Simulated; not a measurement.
# O3PbTi, a composed functional: a self-consistent calculation at fixed positions

Program: an electronic-structure code (development build), plane waves with its own PAW datasets. The cell is strained, with displaced atoms. It was generated, and needn't be a real material.

## Input

Lengths are in Å, energies in eV and positions fractional. Keys for the starting density, mixing and convergence are left out.

```yaml
crystal:
  lattice:
    - [3.9643922, 0.00158475, -0.00137466]
    - [0.00158475, 3.96620554, -0.00048281]
    - [-0.00145597, -0.00051137, 4.20655675]
  atoms:
    - { symbol: O, position: [0.48524952, 0.00099167, 0.62084668] }
    - { symbol: O, position: [0.98857532, 0.50668832, 0.59223157] }
    - { symbol: O, position: [0.46999489, 0.49517902, 0.13082317] }
    - { symbol: Pb, position: [0.01561325, 0.9978141, 0.00039003] }
    - { symbol: Ti, position: [0.50403019, 0.49075859, 0.53467334], spin: 1.0 }
kpoints:
  mp_grid: { grid: [3, 3, 3], shift: [0, 0, 0] }
magnetization:
  spin_polarized: true
scf:
  occupations: { method: fermi_dirac }
hamiltonian:
  pseudopotentials: { kind: paw }
  xc:
    exchange: pbe
    correlation: pbe
    exx: [{ coeff: 0.282, omega: 0.493 }, { coeff: 0.089 }]
basis:
  ecutwfc: 420
```

## Result

The hybrid ran on the mesh above. Its free energy and density were then corrected to a 5×5×4 mesh, by adding the change that a PBE run showed between the two meshes.

- Free energy: -16114.0156 eV per cell, -3222.8031 eV per atom (its zero depends on the PAW datasets)
- Valence electrons: 44
- k-points at the start of the run: 14
- Spin: collinear, with every site's spin moment under 0.01 μB

Electrons near each atom are the smooth valence density's integral over a sphere (radii in Å: O 0.95, Pb 1.40, Ti 1.40). The spheres may overlap, only waves up to 11 Å⁻¹ are summed, and the values aren't ionic charges.

| Atom | Electrons |
|---|---|
| O 1 | 5.72 |
| O 2 | 5.72 |
| O 3 | 5.77 |
| Pb 4 | 11.76 |
| Ti 5 | 12.03 |

Long-wave Fourier components of the smooth valence density, as the integral over the cell of the density times exp(-iG·r), in electrons:

| h k l | d, Å | Re | Im |
|---|---|---|---|
| 0 0 1 | 4.207 | -3.57 | 4.48 |
| 0 1 0 | 3.966 | -4.29 | -0.34 |
| 1 0 0 | 3.964 | -4.24 | -1.75 |
| 0 1 -1 | 2.886 | 11.5 | -2.10 |
| 1 0 -1 | 2.886 | 11.0 | -2.44 |
| 0 1 1 | 2.885 | 11.3 | 2.63 |
| 1 0 1 | 2.884 | 9.85 | -0.33 |
| 1 1 0 | 2.805 | 9.20 | 0.08 |
| 1 -1 0 | 2.803 | 9.24 | -1.58 |
| 1 1 -1 | 2.334 | 7.30 | 6.26 |
| 1 1 1 | 2.333 | 8.96 | -5.80 |
| 1 -1 -1 | 2.333 | 7.11 | 6.92 |
| 1 -1 1 | 2.332 | 9.16 | -5.17 |
| 0 0 2 | 2.103 | 10.4 | -11.7 |

This state isn't known to be the ground state. A hybrid can settle in a wrong state on a partly filled d or f shell, so these values are doubtful.
